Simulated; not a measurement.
# Ag2ErIn, RPBE: a self-consistent calculation at fixed positions

Program: an electronic-structure code (development build), plane waves with its own PAW datasets. The cell is a known structure type with other elements put in, at an estimated volume. It was generated, and needn't be a real material.

## Input

Lengths are in Å, energies in eV and positions fractional. Keys for the starting density, mixing and convergence are left out.

```yaml
crystal:
  lattice:
    - [0.0, 3.465215, 3.465215]
    - [3.465215, 0.0, 3.465215]
    - [3.465215, 3.465215, 0.0]
  atoms:
    - { symbol: Ag, position: [0.25, 0.25, 0.25] }
    - { symbol: Ag, position: [0.75, 0.75, 0.75] }
    - { symbol: Er, position: [0.0, 0.0, 0.0] }
    - { symbol: In, position: [0.5, 0.5, 0.5] }
kpoints:
  mp_grid: { grid: [5, 5, 5], shift: [0.0, 0.0, 0.0] }
magnetization:
  spin_polarized: false
scf:
  occupations: { method: fermi_dirac }
  lower_state_search: "off"
hamiltonian:
  pseudopotentials: { kind: paw }
  xc: rpbe
basis:
  ecutwfc: 420
```

## Result

- Free energy: -32902.2275 eV per cell, -8225.5569 eV per atom (its zero depends on the PAW datasets)
- Energy extrapolated to zero smearing: -32901.9184 eV per cell
- Valence electrons: 73
- k-points at the start of the run: 10
- Spin: not polarised

Electrons near each atom are the smooth valence density's integral over a sphere (radii in Å: Ag 1.40, Er 1.40, In 1.40). The spheres may overlap, only waves up to 11 Å⁻¹ are summed, and the values aren't ionic charges.

| Atom | Electrons |
|---|---|
| Ag 1 | 18.13 |
| Ag 2 | 18.13 |
| Er 3 | 20.05 |
| In 4 | 11.48 |

Long-wave Fourier components of the smooth valence density, as its integral over the cell times exp(-iG·r), in electrons:

| h k l | d, Å | Re | Im |
|---|---|---|---|
| 0 1 0 | 4.001 | 7.63 | 0.00 |
| 1 0 0 | 4.001 | 7.63 | 0.00 |
| 0 0 1 | 4.001 | 7.63 | 0.00 |
| 1 1 1 | 4.001 | 7.63 | 0.00 |
| 0 1 1 | 3.465 | -3.44 | 0.00 |
| 1 0 1 | 3.465 | -3.44 | 0.00 |
| 1 1 0 | 3.465 | -3.44 | 0.00 |
| 1 -1 0 | 2.450 | 39.8 | 0.00 |
| 0 1 -1 | 2.450 | 39.8 | 0.00 |
| 1 0 -1 | 2.450 | 39.8 | 0.00 |
| 1 1 2 | 2.450 | 39.8 | 0.00 |
| 1 2 1 | 2.450 | 39.8 | 0.00 |
| 2 1 1 | 2.450 | 39.8 | 0.00 |
| 1 -1 1 | 2.090 | 5.79 | 0.00 |

This state isn't known to be the ground state.
